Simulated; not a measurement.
# Fe2Nd, PBE: a self-consistent calculation at fixed positions

Program: an electronic-structure code (development build), plane waves with its own PAW datasets. The cell is a known structure type with other elements put in, at an estimated volume. It was generated, and needn't be a real material.

## Input

Lengths are in Å, energies in eV and positions fractional. Keys for the starting density, mixing and convergence are left out.

```yaml
crystal:
  lattice:
    - [0.0, 3.983799, 0.0]
    - [3.983799, 0.0, 0.0]
    - [1.9919, 1.9919, -4.844095]
  atoms:
    - { symbol: Fe, position: [0.75, 0.25, 0.5] }
    - { symbol: Fe, position: [0.25, 0.75, 0.5] }
    - { symbol: Nd, position: [0.0, 0.0, 0.0] }
kpoints:
  mp_grid: { grid: [5, 5, 4], shift: [0.5, 0.5, 0.5] }
magnetization:
  spin_polarized: false
scf:
  occupations: { method: gaussian, width: 0.0472 }
  lower_state_search: "off"
hamiltonian:
  pseudopotentials: { kind: paw }
  xc: pbe
basis:
  ecutwfc: 420
```

## Result

- Free energy: -16286.3356 eV per cell, -5428.7785 eV per atom (its zero depends on the PAW datasets)
- Energy extrapolated to zero smearing: -16286.3195 eV per cell
- Valence electrons: 46
- k-points at the start of the run: 30
- Spin: not polarised

Electrons near each atom are the smooth valence density's integral over a sphere (radii in Å: Fe 1.40, Nd 1.40). The spheres may overlap, only waves up to 11 Å⁻¹ are summed, and the values aren't ionic charges.

| Atom | Electrons |
|---|---|
| Fe 1 | 15.19 |
| Fe 2 | 15.19 |
| Nd 3 | 11.48 |

Long-wave Fourier components of the smooth valence density, as the integral over the cell of the density times exp(-iG·r), in electrons:

| h k l | d, Å | Re | Im |
|---|---|---|---|
| 0 0 1 | 4.844 | -17.9 | 0.00 |
| 0 1 0 | 3.684 | 8.13 | 0.00 |
| 0 1 1 | 3.684 | 8.13 | 0.00 |
| 1 0 0 | 3.684 | 8.13 | 0.00 |
| 1 0 1 | 3.684 | 8.13 | 0.00 |
| 1 1 1 | 2.817 | -15.8 | 0.00 |
| 1 -1 0 | 2.817 | -15.8 | 0.00 |
| 0 1 2 | 2.509 | 5.03 | 0.00 |
| 0 1 -1 | 2.509 | 5.03 | 0.00 |
| 1 0 2 | 2.509 | 5.03 | 0.00 |
| 1 0 -1 | 2.509 | 5.03 | 0.00 |
| 1 1 0 | 2.435 | 24.7 | 0.00 |
| 1 1 2 | 2.435 | 24.7 | 0.00 |
| 1 -1 1 | 2.435 | 24.7 | 0.00 |

This state isn't known to be the ground state. Spin polarisation was switched off, and a magnetic state may lie much lower.
